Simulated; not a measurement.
# PdLi2Cl6, PBE: a self-consistent calculation at fixed positions

Program: an electronic-structure code (development build), plane waves with its own PAW datasets. The cell is a known structure type with other elements put in, at an estimated volume. It was generated, and needn't be a real material.

## Input

Lengths are in Å, energies in eV and positions fractional. Keys for the starting density, mixing and convergence are left out.

```yaml
crystal:
  lattice:
    - [0.0, 4.56544095, 4.56544095]
    - [4.56544095, 0.0, 4.56544095]
    - [4.56544095, 4.56544095, 0.0]
  atoms:
    - { symbol: Pd, position: [0.0, 0.0, 0.0], spin: 1.0 }
    - { symbol: Li, position: [0.25, 0.25, 0.25], spin: 0.0 }
    - { symbol: Li, position: [0.75, 0.75, 0.75], spin: 0.0 }
    - { symbol: Cl, position: [0.77, 0.23, 0.23], spin: 0.0 }
    - { symbol: Cl, position: [0.23, 0.77, 0.23], spin: 0.0 }
    - { symbol: Cl, position: [0.23, 0.77, 0.77], spin: 0.0 }
    - { symbol: Cl, position: [0.77, 0.23, 0.77], spin: 0.0 }
    - { symbol: Cl, position: [0.23, 0.23, 0.77], spin: 0.0 }
    - { symbol: Cl, position: [0.77, 0.77, 0.23], spin: 0.0 }
kpoints:
  mp_grid: { grid: [4, 4, 4], shift: [0.0, 0.0, 0.0] }
magnetization:
  spin_polarized: true
scf:
  occupations: { method: fermi_dirac }
hamiltonian:
  pseudopotentials: { kind: paw }
  xc: pbe
basis:
  ecutwfc: 420
```

## Result

- Free energy: -13864.0174 eV per cell, -1540.4464 eV per atom (its zero depends on the PAW datasets)
- Energy extrapolated to zero smearing: -13864.0174 eV per cell
- Valence electrons: 66
- k-points at the start of the run: 8
- Spin: collinear, with every site's spin moment under 0.01 μB

Electrons near each atom are the smooth valence density's integral over a sphere (radii in Å: Pd 1.40, Li 1.40, Cl 1.28). The spheres may overlap, only waves up to 11 Å⁻¹ are summed, and the values aren't ionic charges.

| Atom | Electrons |
|---|---|
| Pd 1 | 18.88 |
| Li 2 | 2.12 |
| Li 3 | 2.12 |
| Cl 4 | 6.41 |
| Cl 5 | 6.41 |
| Cl 6 | 6.41 |
| Cl 7 | 6.41 |
| Cl 8 | 6.41 |
| Cl 9 | 6.41 |

Long-wave Fourier components of the smooth valence density, as its integral over the cell times exp(-iG·r), in electrons:

| h k l | d, Å | Re | Im |
|---|---|---|---|
| 0 1 0 | 5.272 | 19.5 | 0.00 |
| 1 0 0 | 5.272 | 19.5 | 0.00 |
| 1 1 1 | 5.272 | 19.5 | 0.00 |
| 0 0 1 | 5.272 | 19.5 | 0.00 |
| 0 1 1 | 4.565 | 21.0 | 0.00 |
| 1 0 1 | 4.565 | 21.0 | 0.00 |
| 1 1 0 | 4.565 | 21.0 | 0.00 |
| 0 1 -1 | 3.228 | 8.23 | 0.00 |
| 1 0 -1 | 3.228 | 8.23 | 0.00 |
| 1 1 2 | 3.228 | 8.23 | 0.00 |
| 1 2 1 | 3.228 | 8.23 | 0.00 |
| 1 -1 0 | 3.228 | 8.23 | 0.00 |
| 2 1 1 | 3.228 | 8.23 | 0.00 |
| 0 2 1 | 2.753 | 9.97 | 0.00 |

This state isn't known to be the ground state.
